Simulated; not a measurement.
# In6S6O4, PBE: a self-consistent calculation at fixed positions

Program: an electronic-structure code (development build), plane waves with its own PAW datasets. The cell is a slab in vacuum. It was generated, and needn't be a real material.

## Input

Lengths are in Å, energies in eV and positions fractional. Keys for the starting density, mixing and convergence are left out.

```yaml
crystal:
  lattice:
    - [19.963944, 0.0, 0.0]
    - [0.33601, -3.782876, 0.0]
    - [0.0, 0.0, 13.501061]
  atoms:
    - { symbol: In, position: [0.892504, 0.06204, 0.066231] }
    - { symbol: In, position: [0.110675, 0.936199, 0.03307] }
    - { symbol: In, position: [0.593146, 0.196212, 0.109828] }
    - { symbol: In, position: [0.431612, 0.795562, 0.273701] }
    - { symbol: In, position: [0.246449, 0.380601, 0.162602] }
    - { symbol: In, position: [0.779709, 0.620227, 0.223261] }
    - { symbol: S, position: [0.712403, 0.148876, 0.092672] }
    - { symbol: S, position: [0.297022, 0.856326, 0.010318] }
    - { symbol: S, position: [0.436609, 0.306643, 0.130964] }
    - { symbol: S, position: [0.589301, 0.714075, 0.249747] }
    - { symbol: S, position: [0.059451, 0.481414, 0.178761] }
    - { symbol: S, position: [0.966334, 0.514186, 0.198023] }
    - { symbol: O, position: [0.840454, 0.079028, 0.218521] }
    - { symbol: O, position: [0.831057, 0.598954, 0.074643] }
    - { symbol: O, position: [0.179889, 0.913467, 0.16424] }
    - { symbol: O, position: [0.171581, 0.388584, 0.028703] }
kpoints:
  mp_grid: { grid: [1, 5, 1], shift: [0.5, 0.0, 0.0] }
magnetization:
  spin_polarized: false
scf:
  occupations: { method: fermi_dirac }
  lower_state_search: "off"
hamiltonian:
  pseudopotentials: { kind: paw }
  xc: pbe
basis:
  ecutwfc: 420
```

## Result

- Free energy: -41259.6384 eV per cell, -2578.7274 eV per atom (its zero depends on the PAW datasets)
- Energy extrapolated to zero smearing: -41259.3809 eV per cell
- Valence electrons: 138
- k-points at the start of the run: 3
- Spin: not polarised

Electrons near each atom are the smooth valence density's integral over a sphere (radii in Å: In 1.40, S 1.32, O 0.95). The spheres may overlap, only waves up to 11 Å⁻¹ are summed, and the values aren't ionic charges.

| Atom | Electrons |
|---|---|
| In 1 | 11.28 |
| In 2 | 11.32 |
| In 3 | 11.34 |
| In 4 | 11.26 |
| In 5 | 11.18 |
| In 6 | 11.24 |
| S 7 | 5.14 |
| S 8 | 4.84 |
| S 9 | 5.05 |
| S 10 | 5.10 |
| S 11 | 5.49 |
| S 12 | 5.48 |
| O 13 | 5.51 |
| O 14 | 5.51 |
| O 15 | 5.48 |
| O 16 | 5.48 |

Long-wave Fourier components of the smooth valence density, as its integral over the cell times exp(-iG·r), in electrons:

| h k l | d, Å | Re | Im |
|---|---|---|---|
| 1 0 0 | 19.886 | 9.33 | 0.91 |
| 0 0 1 | 13.501 | 74.4 | -89.9 |
| 1 0 1 | 11.170 | 24.5 | -2.51 |
| 1 0 -1 | 11.170 | 9.92 | -5.89 |
| 2 0 0 | 9.943 | -12.7 | 0.76 |
| 2 0 1 | 8.006 | -6.17 | -2.99 |
| 2 0 -1 | 8.006 | -18.5 | -14.7 |
| 0 0 2 | 6.750 | -11.4 | -66.0 |
| 3 0 0 | 6.629 | -28.8 | 2.76 |
| 1 0 2 | 6.392 | 19.9 | -22.1 |
| 1 0 -2 | 6.392 | 11.6 | 1.44 |
| 3 0 1 | 5.950 | -17.0 | 28.6 |
| 3 0 -1 | 5.950 | -15.2 | -7.66 |
| 2 0 2 | 5.585 | -9.69 | -1.89 |

This state isn't known to be the ground state.
